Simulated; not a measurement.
# K3Ag2As2, PBEsol: a self-consistent calculation at fixed positions

Program: an electronic-structure code (development build), plane waves with its own PAW datasets. The cell is a crystal's, with a point defect. It was generated, and needn't be a real material.

## Input

Lengths are in Å, energies in eV and positions fractional. Keys for the starting density, mixing and convergence are left out.

```yaml
crystal:
  lattice:
    - [2.827475, 5.070546, -0.066872]
    - [-2.869028, 5.094537, 0.016344]
    - [-2.954046, 1.671513, 6.946388]
  atoms:
    - { symbol: K, position: [0.485321, 0.966874, 0.50134] }
    - { symbol: Ag, position: [0.475361, 0.533032, 0.982592] }
    - { symbol: Ag, position: [0.987592, 0.550436, 0.958346] }
    - { symbol: K, position: [0.02359, 0.837363, 0.271921] }
    - { symbol: K, position: [0.909989, 0.195477, 0.700038] }
    - { symbol: As, position: [0.74191, 0.505349, 0.26219] }
    - { symbol: As, position: [0.236917, 0.537809, 0.741707] }
kpoints:
  mp_grid: { grid: [4, 4, 3], shift: [0.5, 0.0, 0.5] }
magnetization:
  spin_polarized: false
scf:
  occupations: { method: fermi_dirac }
  lower_state_search: "off"
hamiltonian:
  pseudopotentials: { kind: paw }
  xc: pbesol
basis:
  ecutwfc: 420
```

## Result

- Free energy: -29219.2829 eV per cell, -4174.1833 eV per atom (its zero depends on the PAW datasets)
- Energy extrapolated to zero smearing: -29219.2278 eV per cell
- Valence electrons: 95
- k-points at the start of the run: 24
- Spin: not polarised

Electrons near each atom are the smooth valence density's integral over a sphere (radii in Å: K 1.40, Ag 1.40, As 1.40). The spheres may overlap, only waves up to 11 Å⁻¹ are summed, and the values aren't ionic charges.

| Atom | Electrons |
|---|---|
| K 1 | 7.82 |
| Ag 2 | 18.24 |
| Ag 3 | 18.24 |
| K 4 | 7.87 |
| K 5 | 7.89 |
| As 6 | 13.97 |
| As 7 | 14.39 |

Long-wave Fourier components of the smooth valence density, as its integral over the cell times exp(-iG·r), in electrons:

| h k l | d, Å | Re | Im |
|---|---|---|---|
| 0 0 1 | 6.911 | 21.2 | 6.17 |
| 1 1 0 | 4.948 | 5.97 | 1.80 |
| 0 1 1 | 4.871 | -28.9 | 1.10 |
| 1 0 0 | 4.782 | 6.29 | 0.84 |
| 1 1 1 | 4.545 | -11.9 | 5.80 |
| 1 0 -1 | 4.520 | -16.8 | -4.66 |
| 0 1 0 | 4.458 | -42.4 | 12.2 |
| 1 1 -1 | 3.647 | 19.6 | 4.89 |
| 0 1 2 | 3.631 | -9.15 | -6.25 |
| 1 0 1 | 3.527 | 21.4 | 0.81 |
| 0 0 2 | 3.455 | -0.80 | 8.61 |
| 1 0 -2 | 3.227 | -14.8 | -5.60 |
| 1 1 2 | 3.197 | -13.5 | -5.90 |
| 0 1 -1 | 3.157 | -35.0 | 11.6 |

This state isn't known to be the ground state.
